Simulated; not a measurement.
# Mg6Sb4, PBE0: a self-consistent calculation at fixed positions

Program: an electronic-structure code (development build), plane waves with its own PAW datasets. The cell is a known structure type with other elements put in, at an estimated volume. It was generated, and needn't be a real material.

## Input

Lengths are in Å, energies in eV and positions fractional. Keys for the starting density, mixing and convergence are left out.

```yaml
crystal:
  lattice:
    - [6.51298, 0.0, 0.0]
    - [0.0, 6.51298, 0.0]
    - [0.0, 0.0, 6.51298]
  atoms:
    - { symbol: Mg, position: [0.0, 0.5, 0.5] }
    - { symbol: Mg, position: [0.0, 0.5, 0.0] }
    - { symbol: Mg, position: [0.5, 0.0, 0.5] }
    - { symbol: Mg, position: [0.0, 0.0, 0.5] }
    - { symbol: Mg, position: [0.5, 0.0, 0.0] }
    - { symbol: Mg, position: [0.5, 0.5, 0.0] }
    - { symbol: Sb, position: [0.25, 0.25, 0.25] }
    - { symbol: Sb, position: [0.25, 0.75, 0.75] }
    - { symbol: Sb, position: [0.75, 0.75, 0.25] }
    - { symbol: Sb, position: [0.75, 0.25, 0.75] }
kpoints:
  mp_grid: { grid: [2, 2, 2], shift: [0, 0, 0] }
magnetization:
  spin_polarized: false
scf:
  occupations: { method: gaussian, width: 0.0382 }
hamiltonian:
  pseudopotentials: { kind: paw }
  xc: pbe0
basis:
  ecutwfc: 420
```

## Result

The hybrid ran on the mesh above. Its free energy and density were then corrected to a 3×3×3 mesh, by adding the change that a PBE run showed between the two meshes.

- Free energy: -37500.6708 eV per cell, -3750.0671 eV per atom (its zero depends on the PAW datasets)
- Valence electrons: 120
- k-points at the start of the run: 4
- Spin: not polarised

Electrons near each atom are the smooth valence density's integral over a sphere (radii in Å: Mg 1.40, Sb 1.40). The spheres may overlap, only waves up to 11 Å⁻¹ are summed, and the values aren't ionic charges.

| Atom | Electrons |
|---|---|
| Mg 1 | 8.91 |
| Mg 2 | 8.91 |
| Mg 3 | 8.91 |
| Mg 4 | 8.91 |
| Mg 5 | 8.91 |
| Mg 6 | 8.91 |
| Sb 7 | 13.32 |
| Sb 8 | 13.32 |
| Sb 9 | 13.32 |
| Sb 10 | 13.32 |

Long-wave Fourier components of the smooth valence density, as its integral over the cell times exp(-iG·r), in electrons:

| h k l | d, Å | Re | Im |
|---|---|---|---|
| 0 1 1 | 4.605 | -16.3 | 0.00 |
| 0 1 -1 | 4.605 | -16.3 | 0.00 |
| 1 0 1 | 4.605 | -16.3 | 0.00 |
| 1 0 -1 | 4.605 | -16.3 | 0.00 |
| 1 1 0 | 4.605 | -16.3 | 0.00 |
| 1 -1 0 | 4.605 | -16.3 | 0.00 |
| 1 1 1 | 3.760 | 0.00 | 42.3 |
| 1 1 -1 | 3.760 | 0.00 | -42.3 |
| 1 -1 1 | 3.760 | 0.00 | -42.3 |
| 1 -1 -1 | 3.760 | 0.00 | 42.3 |
| 0 0 2 | 3.256 | 5.70 | 0.00 |
| 0 2 0 | 3.256 | 5.70 | 0.00 |
| 2 0 0 | 3.256 | 5.70 | 0.00 |
| 1 1 2 | 2.659 | -13.3 | 0.00 |

This state isn't known to be the ground state.
